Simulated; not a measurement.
# K2Sb2Mn2GdRh2Si2, PBE: a self-consistent calculation at fixed positions

Program: an electronic-structure code (development build), plane waves with its own PAW datasets. The cell is a stack of two films. It was generated, and needn't be a real material.

## Input

Lengths are in Å, energies in eV and positions fractional. Keys for the starting density, mixing and convergence are left out.

```yaml
crystal:
  lattice:
    - [4.449983, 0.000245, -0.007404]
    - [0.000245, 4.437687, 0.000378]
    - [-0.023982, 0.001223, 14.42237]
  atoms:
    - { symbol: K, position: [0.967518, 0.6367, 0.349305] }
    - { symbol: K, position: [0.573753, 0.106225, 0.149073] }
    - { symbol: Sb, position: [0.047661, 0.640813, 0.072133] }
    - { symbol: Sb, position: [0.48861, 0.142902, 0.451971] }
    - { symbol: Mn, position: [0.961318, 0.05661, 0.565479] }
    - { symbol: Mn, position: [0.56384, 0.619352, 0.580104] }
    - { symbol: Gd, position: [0.175175, 0.487389, 0.777208] }
    - { symbol: Rh, position: [0.201954, 0.041458, 0.912689] }
    - { symbol: Rh, position: [0.663172, 0.491787, 0.905836] }
    - { symbol: Si, position: [0.710444, 0.018851, 0.855809] }
    - { symbol: Si, position: [0.663322, 0.9695, 0.690334] }
kpoints:
  mp_grid: { grid: [4, 4, 2], shift: [0.0, 0.0, 0.0] }
magnetization:
  spin_polarized: false
scf:
  occupations: { method: gaussian, width: 0.2057 }
  lower_state_search: "off"
hamiltonian:
  pseudopotentials: { kind: paw }
  xc: pbe
basis:
  ecutwfc: 420
```

## Result

- Free energy: -47243.7113 eV per cell, -4294.8828 eV per atom (its zero depends on the PAW datasets)
- Energy extrapolated to zero smearing: -47243.2560 eV per cell
- Valence electrons: 138
- k-points at the start of the run: 20
- Spin: not polarised

Electrons near each atom are the smooth valence density's integral over a sphere (radii in Å: K 1.40, Sb 1.40, Mn 1.40, Gd 1.40, Rh 1.40, Si 1.40). The spheres may overlap, only waves up to 11 Å⁻¹ are summed, and the values aren't ionic charges.

| Atom | Electrons |
|---|---|
| K 1 | 7.85 |
| K 2 | 7.88 |
| Sb 3 | 12.99 |
| Sb 4 | 13.13 |
| Mn 5 | 14.27 |
| Mn 6 | 14.23 |
| Gd 7 | 15.84 |
| Rh 8 | 16.25 |
| Rh 9 | 16.31 |
| Si 10 | 3.95 |
| Si 11 | 3.46 |

Long-wave Fourier components of the smooth valence density, as its integral over the cell times exp(-iG·r), in electrons:

| h k l | d, Å | Re | Im |
|---|---|---|---|
| 0 0 1 | 14.422 | 4.80 | 30.0 |
| 0 0 2 | 7.211 | 26.5 | 9.56 |
| 0 0 3 | 4.807 | -20.8 | 14.8 |
| 1 0 0 | 4.450 | 2.09 | -1.39 |
| 0 1 0 | 4.438 | -6.24 | -0.16 |
| 1 0 -1 | 4.256 | 4.20 | -11.3 |
| 1 0 1 | 4.248 | 17.7 | -10.9 |
| 0 1 1 | 4.242 | -9.52 | -6.04 |
| 0 1 -1 | 4.241 | -14.7 | 13.0 |
| 1 0 -2 | 3.793 | -15.3 | 11.2 |
| 1 0 2 | 3.781 | 3.25 | 5.16 |
| 0 1 2 | 3.780 | 26.2 | -6.15 |
| 0 1 -2 | 3.779 | 3.43 | 2.93 |
| 0 0 4 | 3.606 | -22.3 | -10.7 |

This state isn't known to be the ground state.
